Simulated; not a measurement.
# C6Sr2TeMg, PBEsol: a self-consistent calculation at fixed positions

Program: an electronic-structure code (development build), plane waves with its own PAW datasets. The cell is a known structure type with other elements put in, at an estimated volume. It was generated, and needn't be a real material.

## Input

Lengths are in Å, energies in eV and positions fractional. Keys for the starting density, mixing and convergence are left out.

```yaml
crystal:
  lattice:
    - [0.0, 3.973079, 3.973079]
    - [3.973079, 0.0, 3.973079]
    - [3.973079, 3.973079, 0.0]
  atoms:
    - { symbol: C, position: [0.7393, 0.2607, 0.2607] }
    - { symbol: C, position: [0.2607, 0.7393, 0.2607] }
    - { symbol: C, position: [0.2607, 0.7393, 0.7393] }
    - { symbol: C, position: [0.7393, 0.2607, 0.7393] }
    - { symbol: C, position: [0.2607, 0.2607, 0.7393] }
    - { symbol: C, position: [0.7393, 0.7393, 0.2607] }
    - { symbol: Sr, position: [0.25, 0.25, 0.25] }
    - { symbol: Sr, position: [0.75, 0.75, 0.75] }
    - { symbol: Te, position: [0.5, 0.5, 0.5] }
    - { symbol: Mg, position: [0.0, 0.0, 0.0] }
kpoints:
  mp_grid: { grid: [4, 4, 4], shift: [0.0, 0.0, 0.0] }
magnetization:
  spin_polarized: false
scf:
  occupations: { method: gaussian, width: 0.1091 }
  lower_state_search: "off"
hamiltonian:
  pseudopotentials: { kind: paw }
  xc: pbesol
basis:
  ecutwfc: 420
```

## Result

- Free energy: -17255.2696 eV per cell, -1725.5270 eV per atom (its zero depends on the PAW datasets)
- Energy extrapolated to zero smearing: -17255.2388 eV per cell
- Valence electrons: 70
- k-points at the start of the run: 8
- Spin: not polarised

Electrons near each atom are the smooth valence density's integral over a sphere (radii in Å: C 1.06, Sr 1.40, Te 1.40, Mg 1.40). The spheres may overlap, only waves up to 11 Å⁻¹ are summed, and the values aren't ionic charges.

| Atom | Electrons |
|---|---|
| C 1 | 3.70 |
| C 2 | 3.70 |
| C 3 | 3.70 |
| C 4 | 3.70 |
| C 5 | 3.70 |
| C 6 | 3.70 |
| Sr 7 | 8.21 |
| Sr 8 | 8.21 |
| Te 9 | 16.14 |
| Mg 10 | 10.17 |

Long-wave Fourier components of the smooth valence density, as its integral over the cell times exp(-iG·r), in electrons:

| h k l | d, Å | Re | Im |
|---|---|---|---|
| 0 0 1 | 4.588 | -5.05 | 0.00 |
| 0 1 0 | 4.588 | -5.05 | 0.00 |
| 1 0 0 | 4.588 | -5.05 | 0.00 |
| 1 1 1 | 4.588 | -5.05 | 0.00 |
| 0 1 1 | 3.973 | 12.9 | 0.00 |
| 1 0 1 | 3.973 | 12.9 | 0.00 |
| 1 1 0 | 3.973 | 12.9 | 0.00 |
| 0 1 -1 | 2.809 | 20.0 | 0.00 |
| 1 0 -1 | 2.809 | 20.0 | 0.00 |
| 1 1 2 | 2.809 | 20.0 | 0.00 |
| 1 2 1 | 2.809 | 20.0 | 0.00 |
| 1 -1 0 | 2.809 | 20.0 | 0.00 |
| 2 1 1 | 2.809 | 20.0 | 0.00 |
| 0 1 2 | 2.396 | -0.91 | 0.00 |

This state isn't known to be the ground state.
